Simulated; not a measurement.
# Ru4Ge4Nd2, a composed functional +U: a self-consistent calculation at fixed positions

Program: an electronic-structure code (development build), plane waves with its own PAW datasets. The cell is a slab in vacuum. It was generated, and needn't be a real material.

## Input

Lengths are in Å, energies in eV and positions fractional. Keys for the starting density, mixing and convergence are left out.

```yaml
crystal:
  lattice:
    - [4.279481, 0.0, 0.0]
    - [-0.092184, 4.330294, 0.0]
    - [0.0, 0.0, 21.135603]
  atoms:
    - { symbol: Ru, position: [0.043461, 0.577727, 0.153101], spin: 2.0 }
    - { symbol: Ru, position: [0.525973, 0.061336, 0.38488], spin: 2.0 }
    - { symbol: Ru, position: [0.604983, 0.092913, 0.145045], spin: 2.0 }
    - { symbol: Ru, position: [0.98162, 0.530359, 0.392832], spin: 2.0 }
    - { symbol: Ge, position: [0.608139, 0.567268, 0.084098] }
    - { symbol: Ge, position: [0.095423, 0.953957, 0.334454] }
    - { symbol: Ge, position: [0.041217, 0.074255, 0.206355] }
    - { symbol: Ge, position: [0.590727, 0.628263, 0.448258] }
    - { symbol: Nd, position: [0.116524, 0.080977, 0.029126], spin: 3.0 }
    - { symbol: Nd, position: [0.537589, 0.595579, 0.274681], spin: 3.0 }
kpoints:
  mp_grid: { grid: [4, 4, 1], shift: [0.0, 0.5, 0.0] }
magnetization:
  spin_polarized: true
scf:
  occupations: { method: fermi_dirac, width: 0.0308 }
hamiltonian:
  pseudopotentials: { kind: paw }
  xc:
    exchange: { pbe: { weight: 1.0, kappa: 0.75, mu: 0.1497 } }
    correlation: { pbe: { weight: 1.0, beta: 0.0808 } }
  hubbard: { projectors: atomic, sites: [{ species: Nd, l: f, u_eff: 7.28 }] }
basis:
  ecutwfc: 420
```

## Result

- Free energy: -54813.0423 eV per cell, -5481.3042 eV per atom (its zero depends on the PAW datasets)
- Energy extrapolated to zero smearing: -54813.0307 eV per cell
- Valence electrons: 148
- k-points at the start of the run: 8
- Spin: collinear
- Total spin moment of the cell: about 6.5 μB

Electrons near each atom are the smooth valence density's integral over a sphere (radii in Å: Ru 1.40, Ge 1.40, Nd 1.40). The spheres may overlap, only waves up to 11 Å⁻¹ are summed, and the values aren't ionic charges. The spin moments are the program's own, from other spheres that don't overlap.

| Atom | Electrons | Spin moment, μB |
|---|---|---|
| Ru 1 | 15.22 | 0.01 |
| Ru 2 | 15.33 | -0.03 |
| Ru 3 | 15.22 | -0.03 |
| Ru 4 | 15.42 | -0.02 |
| Ge 5 | 13.22 | -0.01 |
| Ge 6 | 13.68 | 0.00 |
| Ge 7 | 13.41 | 0.00 |
| Ge 8 | 13.45 | 0.00 |
| Nd 9 | 11.35 | 3.14 |
| Nd 10 | 11.41 | 2.99 |

Long-wave Fourier components of the smooth valence density, as the integral over the cell of the density times exp(-iG·r), in electrons:

| h k l | d, Å | Re | Im |
|---|---|---|---|
| 0 0 1 | 21.136 | 1.41 | -98.7 |
| 0 0 2 | 10.568 | -4.80 | 1.27 |
| 0 0 3 | 7.045 | -1.53 | -45.3 |
| 0 0 4 | 5.284 | -34.9 | 12.8 |
| 0 1 0 | 4.330 | 1.86 | 8.59 |
| 1 0 0 | 4.279 | 1.97 | 7.79 |
| 0 1 1 | 4.242 | 10.4 | -15.8 |
| 0 1 -1 | 4.242 | 0.50 | -6.35 |
| 0 0 5 | 4.227 | 17.7 | 9.95 |
| 1 0 1 | 4.194 | 11.4 | -8.42 |
| 1 0 -1 | 4.194 | 4.09 | 2.11 |
| 0 1 2 | 4.007 | -19.3 | 5.48 |
| 0 1 -2 | 4.007 | -2.71 | -0.78 |
| 1 0 2 | 3.966 | -7.25 | 3.75 |

This state isn't known to be the ground state. An open f shell has many self-consistent states, and a run often ends in a higher one.
